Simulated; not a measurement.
# As19Ce4, a composed functional: a self-consistent calculation at fixed positions

Program: an electronic-structure code (development build), plane waves with its own PAW datasets. The cell is a crystal's, with a point defect. It was generated, and needn't be a real material.

## Input

Lengths are in Å, energies in eV and positions fractional. Keys for the starting density, mixing and convergence are left out.

```yaml
crystal:
  lattice:
    - [10.352235, -0.085171, 0.002859]
    - [-0.083386, 10.201374, 0.003598]
    - [-1.433567, 0.013805, 5.587049]
  atoms:
    - { symbol: As, position: [0.433153, 0.078974, 0.555184] }
    - { symbol: As, position: [0.911545, 0.059903, 0.542529] }
    - { symbol: As, position: [0.048975, 0.561432, 0.527124] }
    - { symbol: As, position: [0.56509, 0.616751, 0.436823] }
    - { symbol: As, position: [0.06996, 0.924041, 0.474001] }
    - { symbol: As, position: [0.585018, 0.90068, 0.45887] }
    - { symbol: As, position: [0.436364, 0.429805, 0.585217] }
    - { symbol: Ce, position: [0.22258, 0.254146, 0.159075] }
    - { symbol: Ce, position: [0.72354, 0.263577, 0.155849] }
    - { symbol: Ce, position: [0.251436, 0.767232, 0.851148] }
    - { symbol: Ce, position: [0.786685, 0.752665, 0.833987] }
    - { symbol: As, position: [0.381467, 0.028753, 0.908701] }
    - { symbol: As, position: [0.886005, 0.045932, 0.862119] }
    - { symbol: As, position: [0.077127, 0.526555, 0.124663] }
    - { symbol: As, position: [0.594125, 0.548232, 0.076832] }
    - { symbol: As, position: [0.097792, 0.966666, 0.115782] }
    - { symbol: As, position: [0.596641, 0.951444, 0.062364] }
    - { symbol: As, position: [0.368046, 0.489555, 0.875331] }
    - { symbol: As, position: [0.901453, 0.448349, 0.862098] }
    - { symbol: As, position: [0.07611, 0.2594, 0.550434] }
    - { symbol: As, position: [0.608507, 0.246822, 0.569709] }
    - { symbol: As, position: [0.412792, 0.767871, 0.476415] }
    - { symbol: As, position: [0.903943, 0.761238, 0.43638] }
kpoints:
  mp_grid: { grid: [2, 2, 3], shift: [0.0, 0.0, 0.0] }
magnetization:
  spin_polarized: false
scf:
  occupations: { method: cold, width: 0.0863 }
  lower_state_search: "off"
hamiltonian:
  pseudopotentials: { kind: paw }
  xc: { exchange: { rpw86: 0.58, rpbe: 0.42 }, correlation: pbe }
basis:
  ecutwfc: 420
```

## Result

- Free energy: -119123.7227 eV per cell, -5179.2923 eV per atom (its zero depends on the PAW datasets)
- Energy extrapolated to zero smearing: -119123.7084 eV per cell
- Valence electrons: 333
- k-points at the start of the run: 8
- Spin: not polarised

Electrons near each atom are the smooth valence density's integral over a sphere (radii in Å: As 1.40, Ce 1.40). The spheres may overlap, only waves up to 11 Å⁻¹ are summed, and the values aren't ionic charges.

| Atom | Electrons |
|---|---|
| As 1 | 14.17 |
| As 2 | 14.85 |
| As 3 | 13.94 |
| As 4 | 14.34 |
| As 5 | 14.53 |
| As 6 | 14.32 |
| As 7 | 14.38 |
| Ce 8 | 9.20 |
| Ce 9 | 9.21 |
| Ce 10 | 9.28 |
| Ce 11 | 9.27 |
| As 12 | 14.27 |
| As 13 | 14.73 |
| As 14 | 14.22 |
| As 15 | 14.19 |
| As 16 | 14.28 |
| As 17 | 14.15 |
| As 18 | 14.45 |
| As 19 | 14.08 |
| As 20 | 13.89 |
| As 21 | 14.06 |
| As 22 | 14.36 |
| As 23 | 14.21 |

Long-wave Fourier components of the smooth valence density, as its integral over the cell times exp(-iG·r), in electrons:

| h k l | d, Å | Re | Im |
|---|---|---|---|
| 0 1 0 | 10.200 | 15.4 | 13.4 |
| 1 0 0 | 10.027 | -6.33 | 0.18 |
| 1 -1 0 | 7.208 | 9.52 | 10.6 |
| 1 1 0 | 7.095 | 3.20 | 2.50 |
| 0 0 1 | 5.587 | -37.1 | 16.3 |
| 1 0 -1 | 5.495 | 2.66 | 1.15 |
| 0 2 0 | 5.100 | 53.6 | -0.21 |
| 2 0 0 | 5.014 | 72.4 | -5.13 |
| 0 1 1 | 4.902 | 2.97 | -9.65 |
| 0 1 -1 | 4.899 | -26.8 | -6.89 |
| 1 -1 -1 | 4.857 | -8.77 | 1.83 |
| 1 1 -1 | 4.819 | 6.36 | -17.3 |
| 1 -2 0 | 4.575 | -2.17 | -11.7 |
| 2 -1 0 | 4.528 | -1.94 | -1.72 |

This state isn't known to be the ground state.
